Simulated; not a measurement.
# As2O6Ba6B2, a composed functional: a self-consistent calculation at fixed positions

Program: an electronic-structure code (development build), plane waves with its own PAW datasets. The cell is disordered. It was generated, and needn't be a real material.

## Input

Lengths are in Å, energies in eV and positions fractional. Keys for the starting density, mixing and convergence are left out.

```yaml
crystal:
  lattice:
    - [6.675405, 0.256875, -0.840054]
    - [0.984607, 7.688547, 0.786107]
    - [1.289018, -1.342671, 7.383144]
  atoms:
    - { symbol: As, position: [0.077772, 0.189183, 0.946897] }
    - { symbol: As, position: [0.506975, 0.095967, 0.187832] }
    - { symbol: O, position: [0.804496, 0.120363, 0.073854] }
    - { symbol: O, position: [0.655806, 0.978677, 0.939304] }
    - { symbol: O, position: [0.926767, 0.182453, 0.423546] }
    - { symbol: O, position: [0.374627, 0.268043, 0.991224] }
    - { symbol: O, position: [0.641833, 0.30044, 0.942108] }
    - { symbol: O, position: [0.024718, 0.112834, 0.67688] }
    - { symbol: Ba, position: [0.732938, 0.909905, 0.579286] }
    - { symbol: Ba, position: [0.372567, 0.304823, 0.629666] }
    - { symbol: Ba, position: [0.237505, 0.897448, 0.411925] }
    - { symbol: Ba, position: [0.615453, 0.666604, 0.096072] }
    - { symbol: B, position: [0.949444, 0.889327, 0.134315] }
    - { symbol: B, position: [0.581014, 0.36122, 0.296476] }
    - { symbol: Ba, position: [0.114772, 0.474153, 0.240931] }
    - { symbol: Ba, position: [0.84695, 0.459035, 0.680842] }
kpoints:
  mp_grid: { grid: [3, 3, 3], shift: [0.5, 0.5, 0.5] }
magnetization:
  spin_polarized: false
scf:
  occupations: { method: fermi_dirac }
  lower_state_search: "off"
hamiltonian:
  pseudopotentials: { kind: paw }
  xc: { exchange: r2scan, correlation: pbe }
basis:
  ecutwfc: 500
```

## Result

- Free energy: -49219.7687 eV per cell, -3076.2355 eV per atom (its zero depends on the PAW datasets)
- Energy extrapolated to zero smearing: -49219.5828 eV per cell
- Valence electrons: 132
- k-points at the start of the run: 14
- Spin: not polarised

Electrons near each atom are the smooth valence density's integral over a sphere (radii in Å: As 1.40, O 0.95, Ba 1.40, B 1.15). The spheres may overlap, only waves up to 11 Å⁻¹ are summed, and the values aren't ionic charges.

| Atom | Electrons |
|---|---|
| As 1 | 13.84 |
| As 2 | 13.95 |
| O 3 | 5.44 |
| O 4 | 5.48 |
| O 5 | 5.45 |
| O 6 | 5.51 |
| O 7 | 5.42 |
| O 8 | 5.51 |
| Ba 9 | 7.37 |
| Ba 10 | 7.40 |
| Ba 11 | 7.44 |
| Ba 12 | 7.41 |
| B 13 | 2.09 |
| B 14 | 2.22 |
| Ba 15 | 7.40 |
| Ba 16 | 7.41 |

Long-wave Fourier components of the smooth valence density, as the integral over the cell of the density times exp(-iG·r), in electrons:

| h k l | d, Å | Re | Im |
|---|---|---|---|
| 0 1 0 | 7.688 | 22.0 | -39.5 |
| 0 0 1 | 7.594 | 17.6 | -8.26 |
| 1 0 0 | 6.648 | -0.46 | 9.17 |
| 0 1 -1 | 5.577 | -2.36 | -11.4 |
| 1 1 0 | 5.459 | -9.38 | -0.30 |
| 0 1 1 | 5.244 | 10.7 | -21.2 |
| 1 0 1 | 5.128 | -13.8 | 18.2 |
| 1 0 -1 | 4.885 | -5.18 | -6.53 |
| 1 -1 0 | 4.687 | 4.73 | 9.06 |
| 1 1 -1 | 4.440 | -16.7 | -1.02 |
| 1 1 1 | 4.425 | 3.27 | 6.25 |
| 1 -1 1 | 4.123 | 0.51 | 21.0 |
| 1 -1 -1 | 3.866 | 7.52 | -12.1 |
| 0 2 0 | 3.844 | -4.33 | -11.1 |

This state isn't known to be the ground state.
